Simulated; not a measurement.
# S8O4Te4, r2SCAN: a self-consistent calculation at fixed positions

Program: an electronic-structure code (development build), plane waves with its own PAW datasets. The cell is a known structure type with other elements put in, then strained and with its atoms displaced. It was generated, and needn't be a real material.

## Input

Lengths are in Å, energies in eV and positions fractional. Keys for the starting density, mixing and convergence are left out.

```yaml
crystal:
  lattice:
    - [6.617919, -0.006571, -0.036377]
    - [-0.008675, 8.552193, -0.007298]
    - [-0.040176, -0.006105, 7.223197]
  atoms:
    - { symbol: S, position: [0.155703, 0.405993, 0.284219] }
    - { symbol: S, position: [0.842789, 0.590278, 0.786978] }
    - { symbol: S, position: [0.352069, 0.398877, 0.784801] }
    - { symbol: S, position: [0.654396, 0.600257, 0.28919] }
    - { symbol: O, position: [0.251419, 0.09032, 0.117286] }
    - { symbol: O, position: [0.747797, 0.907285, 0.607404] }
    - { symbol: O, position: [0.255491, 0.092678, 0.6133] }
    - { symbol: O, position: [0.73657, 0.900335, 0.113432] }
    - { symbol: Te, position: [0.035231, 0.186593, 0.254141] }
    - { symbol: Te, position: [0.964438, 0.813465, 0.753456] }
    - { symbol: Te, position: [0.463874, 0.195922, 0.743662] }
    - { symbol: Te, position: [0.530322, 0.806491, 0.251228] }
    - { symbol: S, position: [0.883429, 0.267361, 0.037338] }
    - { symbol: S, position: [0.121281, 0.730735, 0.535061] }
    - { symbol: S, position: [0.616622, 0.273349, 0.536068] }
    - { symbol: S, position: [0.389821, 0.727711, 0.030992] }
kpoints:
  mp_grid: { grid: [3, 2, 3], shift: [0.5, 0.5, 0.0] }
magnetization:
  spin_polarized: false
scf:
  occupations: { method: fermi_dirac }
  lower_state_search: "off"
hamiltonian:
  pseudopotentials: { kind: paw }
  xc: r2scan
basis:
  ecutwfc: 500
```

## Result

- Free energy: -37470.0318 eV per cell, -2341.8770 eV per atom (its zero depends on the PAW datasets)
- Energy extrapolated to zero smearing: -37469.7418 eV per cell
- Valence electrons: 136
- k-points at the start of the run: 9
- Spin: not polarised

Electrons near each atom are the smooth valence density's integral over a sphere (radii in Å: S 1.32, O 0.95, Te 1.40). The spheres may overlap, only waves up to 11 Å⁻¹ are summed, and the values aren't ionic charges.

| Atom | Electrons |
|---|---|
| S 1 | 5.46 |
| S 2 | 5.39 |
| S 3 | 5.77 |
| S 4 | 5.62 |
| O 5 | 5.55 |
| O 6 | 5.54 |
| O 7 | 5.60 |
| O 8 | 5.60 |
| Te 9 | 14.98 |
| Te 10 | 14.82 |
| Te 11 | 15.38 |
| Te 12 | 15.26 |
| S 13 | 5.60 |
| S 14 | 5.50 |
| S 15 | 5.71 |
| S 16 | 5.66 |

Long-wave Fourier components of the smooth valence density, as its integral over the cell times exp(-iG·r), in electrons:

| h k l | d, Å | Re | Im |
|---|---|---|---|
| 0 1 0 | 8.552 | 20.3 | 0.08 |
| 0 0 1 | 7.223 | -1.01 | -0.19 |
| 1 0 0 | 6.618 | -1.40 | -0.30 |
| 0 1 -1 | 5.523 | -1.33 | 1.47 |
| 0 1 1 | 5.513 | 0.53 | 0.57 |
| 1 -1 0 | 5.239 | 19.9 | -0.07 |
| 1 1 0 | 5.229 | -18.3 | -0.87 |
| 1 0 -1 | 4.906 | 0.67 | 0.41 |
| 1 0 1 | 4.853 | 0.06 | 0.24 |
| 0 2 0 | 4.276 | -36.2 | 0.56 |
| 1 -1 -1 | 4.256 | -50.0 | 9.76 |
| 1 1 -1 | 4.255 | 50.2 | -10.6 |
| 1 -1 1 | 4.225 | 49.8 | 10.7 |
| 1 1 1 | 4.216 | -49.9 | -9.74 |

This state isn't known to be the ground state.
